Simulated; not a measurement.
# YBaCu2O5, r2SCAN: a self-consistent calculation at fixed positions

Program: an electronic-structure code (development build), plane waves with its own PAW datasets. The cell is a known structure type with other elements put in, at an estimated volume. It was generated, and needn't be a real material.

## Input

Lengths are in Å, energies in eV and positions fractional. Keys for the starting density, mixing and convergence are left out.

```yaml
crystal:
  lattice:
    - [3.98975896, 0.0, 0.0]
    - [0.0, 3.96961446, 0.0]
    - [0.0, 0.0, 7.67379091]
  atoms:
    - { symbol: "Y", position: [0.0, 0.0, 0.5] }
    - { symbol: Ba, position: [0.0, 0.0, 0.0] }
    - { symbol: Cu, position: [0.5, 0.5, 0.26399] }
    - { symbol: Cu, position: [0.5, 0.5, 0.73601] }
    - { symbol: O, position: [0.5, 0.5, 0.0] }
    - { symbol: O, position: [0.5, 0.0, 0.3137] }
    - { symbol: O, position: [0.5, 0.0, 0.6863] }
    - { symbol: O, position: [0.0, 0.5, 0.3127] }
    - { symbol: O, position: [0.0, 0.5, 0.6873] }
kpoints:
  mp_grid: { grid: [5, 5, 3], shift: [0.5, 0.0, 0.5] }
magnetization:
  spin_polarized: false
scf:
  occupations: { method: fermi_dirac, width: 0.0274 }
  lower_state_search: "off"
hamiltonian:
  pseudopotentials: { kind: paw }
  xc: r2scan
basis:
  ecutwfc: 500
```

## Result

- Free energy: -25935.1112 eV per cell, -2881.6790 eV per atom (its zero depends on the PAW datasets)
- Energy extrapolated to zero smearing: -25935.1065 eV per cell
- Valence electrons: 89
- k-points at the start of the run: 18
- Spin: not polarised

Electrons near each atom are the smooth valence density's integral over a sphere (radii in Å: Y 1.40, Ba 1.40, Cu 1.40, O 0.95). The spheres may overlap, only waves up to 11 Å⁻¹ are summed, and the values aren't ionic charges.

| Atom | Electrons |
|---|---|
| Y 1 | 8.74 |
| Ba 2 | 7.32 |
| Cu 3 | 18.81 |
| Cu 4 | 18.81 |
| O 5 | 5.62 |
| O 6 | 5.66 |
| O 7 | 5.66 |
| O 8 | 5.66 |
| O 9 | 5.66 |

Long-wave Fourier components of the smooth valence density, as its integral over the cell times exp(-iG·r), in electrons:

| h k l | d, Å | Re | Im |
|---|---|---|---|
| 0 0 1 | 7.674 | -7.55 | 0.00 |
| 1 0 0 | 3.990 | -25.1 | 0.00 |
| 0 1 0 | 3.970 | -25.2 | 0.00 |
| 0 0 2 | 3.837 | -28.7 | 0.00 |
| 1 0 1 | 3.540 | -3.97 | 0.00 |
| 1 0 -1 | 3.540 | -3.97 | 0.00 |
| 0 1 1 | 3.526 | -4.08 | 0.00 |
| 0 1 -1 | 3.526 | -4.08 | 0.00 |
| 1 1 0 | 2.814 | 22.8 | 0.00 |
| 1 -1 0 | 2.814 | 22.8 | 0.00 |
| 1 0 2 | 2.766 | 30.6 | 0.00 |
| 1 0 -2 | 2.766 | 30.6 | 0.00 |
| 0 1 2 | 2.759 | 30.8 | 0.00 |
| 0 1 -2 | 2.759 | 30.8 | 0.00 |

This state isn't known to be the ground state.
